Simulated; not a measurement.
# Pt2Si2Yb, PBE: a self-consistent calculation at fixed positions

Program: an electronic-structure code (development build), plane waves with its own PAW datasets. The cell is strained, with displaced atoms. It was generated, and needn't be a real material.

## Input

Lengths are in Å, energies in eV and positions fractional. Keys for the starting density, mixing and convergence are left out.

```yaml
crystal:
  lattice:
    - [-0.00217, 4.001189, -0.009439]
    - [4.02354, -0.00217, -0.061273]
    - [2.084332, 2.010855, -4.884058]
  atoms:
    - { symbol: Pt, position: [0.787975, 0.234499, 0.482845] }
    - { symbol: Pt, position: [0.321513, 0.788782, 0.456872] }
    - { symbol: Si, position: [0.319064, 0.304116, 0.248789] }
    - { symbol: Si, position: [0.628587, 0.64617, 0.721227] }
    - { symbol: Yb, position: [0.0086, 0.033724, 0.017148] }
kpoints:
  mp_grid: { grid: [5, 5, 4], shift: [0.0, 0.5, 0.5] }
magnetization:
  spin_polarized: false
scf:
  occupations: { method: fermi_dirac }
  lower_state_search: "off"
hamiltonian:
  pseudopotentials: { kind: paw }
  xc: pbe
basis:
  ecutwfc: 420
```

## Result

- Free energy: -40112.8127 eV per cell, -8022.5625 eV per atom (its zero depends on the PAW datasets)
- Energy extrapolated to zero smearing: -40112.7401 eV per cell
- Valence electrons: 68
- k-points at the start of the run: 50
- Spin: not polarised

Electrons near each atom are the smooth valence density's integral over a sphere (radii in Å: Pt 1.40, Si 1.40, Yb 1.40). The spheres may overlap, only waves up to 11 Å⁻¹ are summed, and the values aren't ionic charges.

| Atom | Electrons |
|---|---|
| Pt 1 | 17.74 |
| Pt 2 | 17.79 |
| Si 3 | 5.49 |
| Si 4 | 4.34 |
| Yb 5 | 22.23 |

Long-wave Fourier components of the smooth valence density, as its integral over the cell times exp(-iG·r), in electrons:

| h k l | d, Å | Re | Im |
|---|---|---|---|
| 0 0 1 | 4.847 | -8.91 | -7.77 |
| 0 1 1 | 3.756 | 12.3 | -6.89 |
| 1 0 1 | 3.705 | 16.0 | -3.77 |
| 1 0 0 | 3.692 | 13.8 | -0.43 |
| 0 1 0 | 3.676 | 20.6 | -4.47 |
| 1 -1 0 | 2.838 | -2.32 | 8.09 |
| 1 1 1 | 2.835 | -3.44 | -0.38 |
| 0 1 2 | 2.557 | 14.3 | -5.81 |
| 1 0 2 | 2.520 | 15.9 | -3.57 |
| 1 0 -1 | 2.508 | 18.4 | -0.80 |
| 0 1 -1 | 2.482 | 11.0 | -0.23 |
| 1 1 2 | 2.474 | 30.5 | -7.24 |
| 1 -1 -1 | 2.469 | 29.6 | -4.06 |
| 1 -1 1 | 2.430 | 30.9 | -0.75 |

This state isn't known to be the ground state.
